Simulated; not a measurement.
# SrFO3H3, HSE06: a self-consistent calculation at fixed positions

Program: an electronic-structure code (development build), plane waves with its own PAW datasets. The system is an isolated atom, molecule or cluster in a periodic box.

## Input

Lengths are in Å, energies in eV and positions fractional. Keys for the starting density, mixing and convergence are left out.

```yaml
crystal:
  lattice:
    - [13.408734, 0.0, 0.0]
    - [0.0, 13.408734, 0.0]
    - [0.0, 0.0, 13.408734]
  atoms:
    - { symbol: Sr, position: [0.5, 0.5, 0.5] }
    - { symbol: F, position: [0.602292091, 0.602292091, 0.602292091] }
    - { symbol: O, position: [0.610482119, 0.389517881, 0.389517881] }
    - { symbol: H, position: [0.65492868, 0.34507132, 0.425449937] }
    - { symbol: O, position: [0.389517881, 0.610482119, 0.389517881] }
    - { symbol: H, position: [0.34507132, 0.65492868, 0.425449937] }
    - { symbol: O, position: [0.389517881, 0.389517881, 0.610482119] }
    - { symbol: H, position: [0.398657065, 0.398657065, 0.681721552] }
kpoints:
  mp_grid: { grid: [1, 1, 1], shift: [0, 0, 0] }
magnetization:
  spin_polarized: false
scf:
  occupations: { method: fermi_dirac, width: 0.0882 }
hamiltonian:
  pseudopotentials: { kind: paw }
  xc: hse06
basis:
  ecutwfc: 420
```

## Result

- Free energy: -6098.8830 eV per cell, -762.3604 eV per atom (its zero depends on the PAW datasets)
- Valence electrons: 38
- k-points at the start of the run: 1
- Spin: not polarised

Electrons near each atom are the smooth valence density's integral over a sphere (radii in Å: Sr 1.40, F 0.96, O 0.95, H 0.66). The spheres may overlap, only waves up to 11 Å⁻¹ are summed, and the values aren't ionic charges.

| Atom | Electrons |
|---|---|
| Sr 1 | 7.97 |
| F 2 | 6.62 |
| O 3 | 5.64 |
| H 4 | 1.05 |
| O 5 | 5.64 |
| H 6 | 1.05 |
| O 7 | 5.64 |
| H 8 | 1.05 |

Long-wave Fourier components of the smooth valence density, as its integral over the cell times exp(-iG·r), in electrons:

| h k l | d, Å | Re | Im |
|---|---|---|---|
| 0 0 1 | 13.409 | -30.7 | 0.39 |
| 0 1 0 | 13.409 | -30.5 | -0.05 |
| 1 0 0 | 13.409 | -30.5 | -0.05 |
| 0 1 1 | 9.481 | 25.2 | -0.83 |
| 0 1 -1 | 9.481 | 24.6 | 0.35 |
| 1 0 1 | 9.481 | 25.2 | -0.83 |
| 1 0 -1 | 9.481 | 24.6 | 0.35 |
| 1 1 0 | 9.481 | 25.5 | -0.21 |
| 1 -1 0 | 9.481 | 24.2 | 0.00 |
| 1 1 1 | 7.742 | -21.4 | -5.76 |
| 1 1 -1 | 7.742 | -20.8 | 6.95 |
| 1 -1 1 | 7.742 | -20.0 | 7.66 |
| 1 -1 -1 | 7.742 | -20.0 | -7.66 |
| 0 0 2 | 6.704 | 13.3 | -0.42 |

This state isn't known to be the ground state.
